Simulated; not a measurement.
# Si2Pt2Th, PBE with spin-orbit coupling: a self-consistent calculation at fixed positions

Program: an electronic-structure code (development build), plane waves with its own PAW datasets. The cell is a crystal's, with a point defect. It was generated, and needn't be a real material.

## Input

Lengths are in Å, energies in eV and positions fractional. Keys for the starting density, mixing and convergence are left out.

```yaml
crystal:
  lattice:
    - [0.000524, 4.305197, -0.034587]
    - [4.411608, 0.000524, 0.023628]
    - [2.178901, 2.192626, -4.941757]
  atoms:
    - { symbol: Si, position: [0.335857, 0.338818, 0.240844] }
    - { symbol: Si, position: [0.597439, 0.601316, 0.801842] }
    - { symbol: Pt, position: [0.782298, 0.29196, 0.471766] }
    - { symbol: Th, position: [0.209356, 0.742872, 0.479933] }
    - { symbol: Pt, position: [0.04749, 0.021237, 0.036607] }
kpoints:
  mp_grid: { grid: [5, 5, 4], shift: [0.0, 0.5, 0.0] }
magnetization:
  noncollinear: true
  spin_orbit: true
scf:
  occupations: { method: fermi_dirac, width: 0.0398 }
hamiltonian:
  pseudopotentials: { kind: paw_fr }
  xc: pbe
basis:
  ecutwfc: 420
```

## Result

- Free energy: -39691.2625 eV per cell, -7938.2525 eV per atom (its zero depends on the PAW datasets)
- Energy extrapolated to zero smearing: -39691.2536 eV per cell
- Valence electrons: 56
- k-points at the start of the run: 51
- Spin: spinor wavefunctions, with every site's spin moment under 0.01 μB

Electrons near each atom are the smooth valence density's integral over a sphere (radii in Å: Si 1.40, Pt 1.40, Th 1.40). The spheres may overlap, only waves up to 11 Å⁻¹ are summed, and the values aren't ionic charges.

| Atom | Electrons |
|---|---|
| Si 1 | 4.37 |
| Si 2 | 3.69 |
| Pt 3 | 17.24 |
| Th 4 | 9.07 |
| Pt 5 | 16.81 |

Long-wave Fourier components of the smooth valence density, as its integral over the cell times exp(-iG·r), in electrons:

| h k l | d, Å | Re | Im |
|---|---|---|---|
| 0 0 1 | 4.936 | -6.83 | -7.11 |
| 0 1 0 | 4.044 | 6.89 | -9.04 |
| 0 1 1 | 4.011 | 11.4 | 2.28 |
| 1 0 1 | 3.969 | 5.46 | -14.6 |
| 1 0 0 | 3.923 | 14.4 | 2.72 |
| 1 1 1 | 3.082 | -3.35 | -4.78 |
| 1 -1 0 | 3.080 | -1.74 | -3.39 |
| 0 1 -1 | 2.651 | 14.2 | 6.96 |
| 1 -1 1 | 2.636 | 20.8 | -0.57 |
| 1 0 2 | 2.635 | 7.41 | 0.28 |
| 0 1 2 | 2.624 | 8.33 | -12.0 |
| 1 1 2 | 2.619 | 18.1 | -6.94 |
| 1 1 0 | 2.609 | 19.2 | -7.44 |
| 1 0 -1 | 2.594 | 6.20 | -6.27 |

This state isn't known to be the ground state.
